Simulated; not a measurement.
# PdSbYb, PBE +U: a self-consistent calculation at fixed positions

Program: an electronic-structure code (development build), plane waves with its own PAW datasets. The cell is strained, with displaced atoms. It was generated, and needn't be a real material.

## Input

Lengths are in Å, energies in eV and positions fractional. Keys for the starting density, mixing and convergence are left out.

```yaml
crystal:
  lattice:
    - [-0.010018, 3.256203, 3.16011]
    - [3.212236, 0.002719, 3.147373]
    - [3.176021, 3.207251, 0.038934]
  atoms:
    - { symbol: Pd, position: [0.020181, 0.97729, 0.960297] }
    - { symbol: Sb, position: [0.5565, 0.531395, 0.500082] }
    - { symbol: Yb, position: [0.229835, 0.225308, 0.242787] }
kpoints:
  mp_grid: { grid: [5, 5, 5], shift: [0.5, 0.5, 0.0] }
magnetization:
  spin_polarized: true
scf:
  occupations: { method: methfessel_paxton, width: 0.1809 }
hamiltonian:
  pseudopotentials: { kind: paw }
  xc: pbe
  hubbard:
    projectors: all-electron-ortho-atomic
    sites: [{ species: Yb, l: f, u_eff: 5.6 }]
basis:
  ecutwfc: 420
```

## Result

- Free energy: -27250.8957 eV per cell, -9083.6319 eV per atom (its zero depends on the PAW datasets)
- Energy extrapolated to zero smearing: -27250.8948 eV per cell
- Valence electrons: 57
- k-points at the start of the run: 63
- Spin: collinear, with every site's spin moment under 0.01 μB

Electrons near each atom are the smooth valence density's integral over a sphere (radii in Å: Pd 1.40, Sb 1.40, Yb 1.40). The spheres may overlap, only waves up to 11 Å⁻¹ are summed, and the values aren't ionic charges.

| Atom | Electrons |
|---|---|
| Pd 1 | 17.36 |
| Sb 2 | 13.39 |
| Yb 3 | 22.65 |

Eigenvalues of the Hubbard occupation matrices (spin up; spin down):

- Yb 3 4f: 0.98 0.99 0.99 0.99 0.99 0.99 0.99; 0.98 0.99 0.99 0.99 0.99 0.99 0.99

Long-wave Fourier components of the smooth valence density, as its integral over the cell times exp(-iG·r), in electrons:

| h k l | d, Å | Re | Im |
|---|---|---|---|
| 1 0 0 | 3.707 | 5.94 | -16.3 |
| 1 1 1 | 3.693 | -1.82 | 26.4 |
| 0 1 0 | 3.688 | 5.96 | -14.2 |
| 0 0 1 | 3.633 | 3.45 | -14.9 |
| 1 0 1 | 3.230 | 4.05 | -4.71 |
| 0 1 1 | 3.199 | 3.64 | -0.54 |
| 1 1 0 | 3.134 | 3.59 | -9.36 |
| 1 -1 0 | 2.289 | 28.8 | -3.83 |
| 2 1 1 | 2.268 | 25.1 | 1.83 |
| 1 1 2 | 2.256 | 25.9 | 5.68 |
| 1 2 1 | 2.248 | 24.8 | 5.13 |
| 0 1 -1 | 2.231 | 28.3 | -0.75 |
| 1 0 -1 | 2.229 | 27.4 | -4.38 |
| 2 0 1 | 1.956 | -0.55 | 14.8 |

This state isn't known to be the ground state.
